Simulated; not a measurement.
# Sc3OsC3, PBEsol: a self-consistent calculation at fixed positions

Program: an electronic-structure code (development build), plane waves with its own PAW datasets. The cell is a crystal's, with a point defect. It was generated, and needn't be a real material.

## Input

Lengths are in Å, energies in eV and positions fractional. Keys for the starting density, mixing and convergence are left out.

```yaml
crystal:
  lattice:
    - [0.032596, 4.439885, 0.001373]
    - [3.236172, 0.024211, -0.007453]
    - [1.648224, 2.230153, -5.980549]
  atoms:
    - { symbol: Sc, position: [0.495549, 0.003237, 0.013046] }
    - { symbol: Sc, position: [0.198746, 0.188802, 0.621464] }
    - { symbol: Sc, position: [0.8056, 0.816795, 0.369578] }
    - { symbol: Os, position: [0.996092, 0.488467, 0.000839] }
    - { symbol: C, position: [0.532419, 0.354537, 0.262689] }
    - { symbol: C, position: [0.224687, 0.367079, 0.260375] }
    - { symbol: C, position: [0.470039, 0.627216, 0.740186] }
kpoints:
  mp_grid: { grid: [4, 6, 3], shift: [0.0, 0.0, 0.0] }
magnetization:
  spin_polarized: false
scf:
  occupations: { method: gaussian, width: 0.0146 }
  lower_state_search: "off"
hamiltonian:
  pseudopotentials: { kind: paw }
  xc: pbesol
basis:
  ecutwfc: 420
```

## Result

- Free energy: -18327.1863 eV per cell, -2618.1695 eV per atom (its zero depends on the PAW datasets)
- Energy extrapolated to zero smearing: -18327.1859 eV per cell
- Valence electrons: 61
- k-points at the start of the run: 38
- Spin: not polarised

Electrons near each atom are the smooth valence density's integral over a sphere (radii in Å: Sc 1.40, Os 1.40, C 1.06). The spheres may overlap, only waves up to 11 Å⁻¹ are summed, and the values aren't ionic charges.

| Atom | Electrons |
|---|---|
| Sc 1 | 10.19 |
| Sc 2 | 9.98 |
| Sc 3 | 10.05 |
| Os 4 | 15.17 |
| C 5 | 4.39 |
| C 6 | 4.30 |
| C 7 | 3.68 |

Long-wave Fourier components of the smooth valence density, as its integral over the cell times exp(-iG·r), in electrons:

| h k l | d, Å | Re | Im |
|---|---|---|---|
| 0 0 1 | 5.978 | 9.23 | -4.64 |
| 1 0 0 | 4.163 | 3.43 | -2.91 |
| 1 0 1 | 4.161 | 9.54 | 0.32 |
| 0 1 1 | 3.127 | -3.02 | 0.39 |
| 0 1 0 | 3.120 | -2.47 | -3.01 |
| 0 0 2 | 2.989 | 8.11 | -0.74 |
| 1 0 -1 | 2.966 | -6.88 | 0.70 |
| 1 0 2 | 2.965 | -4.94 | 2.80 |
| 1 1 1 | 2.634 | 1.41 | 1.36 |
| 1 -1 0 | 2.597 | 1.14 | 1.52 |
| 0 1 2 | 2.518 | -7.58 | -0.57 |
| 0 1 -1 | 2.506 | -7.30 | -0.67 |
| 1 1 2 | 2.413 | -20.6 | -1.29 |
| 1 1 0 | 2.407 | -18.4 | 0.62 |

This state isn't known to be the ground state.
